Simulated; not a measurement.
# Al6Zr2, PBE: a self-consistent calculation at fixed positions

Program: an electronic-structure code (development build), plane waves with its own PAW datasets. The cell is strained, with displaced atoms. It was generated, and needn't be a real material.

## Input

Lengths are in Å, energies in eV and positions fractional. Keys for the starting density, mixing and convergence are left out.

```yaml
crystal:
  lattice:
    - [-0.026654, 4.130973, -0.012361]
    - [4.126253, -0.026654, 0.041402]
    - [1.960495, 2.078822, -8.691566]
  atoms:
    - { symbol: Al, position: [0.544039, 0.023387, 0.014405] }
    - { symbol: Al, position: [0.903761, 0.594516, 0.995012] }
    - { symbol: Al, position: [0.730086, 0.244736, 0.520607] }
    - { symbol: Al, position: [0.199928, 0.679554, 0.54526] }
    - { symbol: Al, position: [0.385442, 0.46143, 0.242137] }
    - { symbol: Al, position: [0.670127, 0.603654, 0.74486] }
    - { symbol: Zr, position: [0.156412, 0.10909, 0.774948] }
    - { symbol: Zr, position: [0.869352, 0.852255, 0.212211] }
kpoints:
  mp_grid: { grid: [5, 5, 2], shift: [0.0, 0.0, 0.5] }
magnetization:
  spin_polarized: false
scf:
  occupations: { method: fermi_dirac }
  lower_state_search: "off"
hamiltonian:
  pseudopotentials: { kind: paw }
  xc: pbe
basis:
  ecutwfc: 420
```

## Result

- Free energy: -11592.6833 eV per cell, -1449.0854 eV per atom (its zero depends on the PAW datasets)
- Energy extrapolated to zero smearing: -11592.6290 eV per cell
- Valence electrons: 42
- k-points at the start of the run: 25
- Spin: not polarised

Electrons near each atom are the smooth valence density's integral over a sphere (radii in Å: Al 1.40, Zr 1.40). The spheres may overlap, only waves up to 11 Å⁻¹ are summed, and the values aren't ionic charges.

| Atom | Electrons |
|---|---|
| Al 1 | 2.45 |
| Al 2 | 2.55 |
| Al 3 | 2.00 |
| Al 4 | 2.11 |
| Al 5 | 2.20 |
| Al 6 | 2.26 |
| Zr 7 | 10.20 |
| Zr 8 | 10.34 |

Long-wave Fourier components of the smooth valence density, as its integral over the cell times exp(-iG·r), in electrons:

| h k l | d, Å | Re | Im |
|---|---|---|---|
| 0 0 1 | 8.705 | 4.45 | 1.04 |
| 0 0 2 | 4.352 | -12.9 | -2.87 |
| 0 1 0 | 4.032 | 8.38 | 2.29 |
| 1 0 1 | 4.024 | 12.0 | 0.93 |
| 1 0 0 | 4.014 | 8.33 | 0.62 |
| 0 1 1 | 3.996 | 12.6 | 2.79 |
| 0 1 -1 | 3.395 | -6.54 | -0.08 |
| 1 0 2 | 3.375 | -2.80 | 0.77 |
| 1 0 -1 | 3.356 | -7.84 | 1.32 |
| 0 1 2 | 3.331 | -3.24 | -0.96 |
| 1 -1 0 | 2.938 | 10.6 | -2.69 |
| 0 0 3 | 2.901 | -6.13 | -0.34 |
| 1 1 1 | 2.900 | 9.74 | 0.65 |
| 1 -1 1 | 2.799 | 3.66 | -0.82 |

This state isn't known to be the ground state.
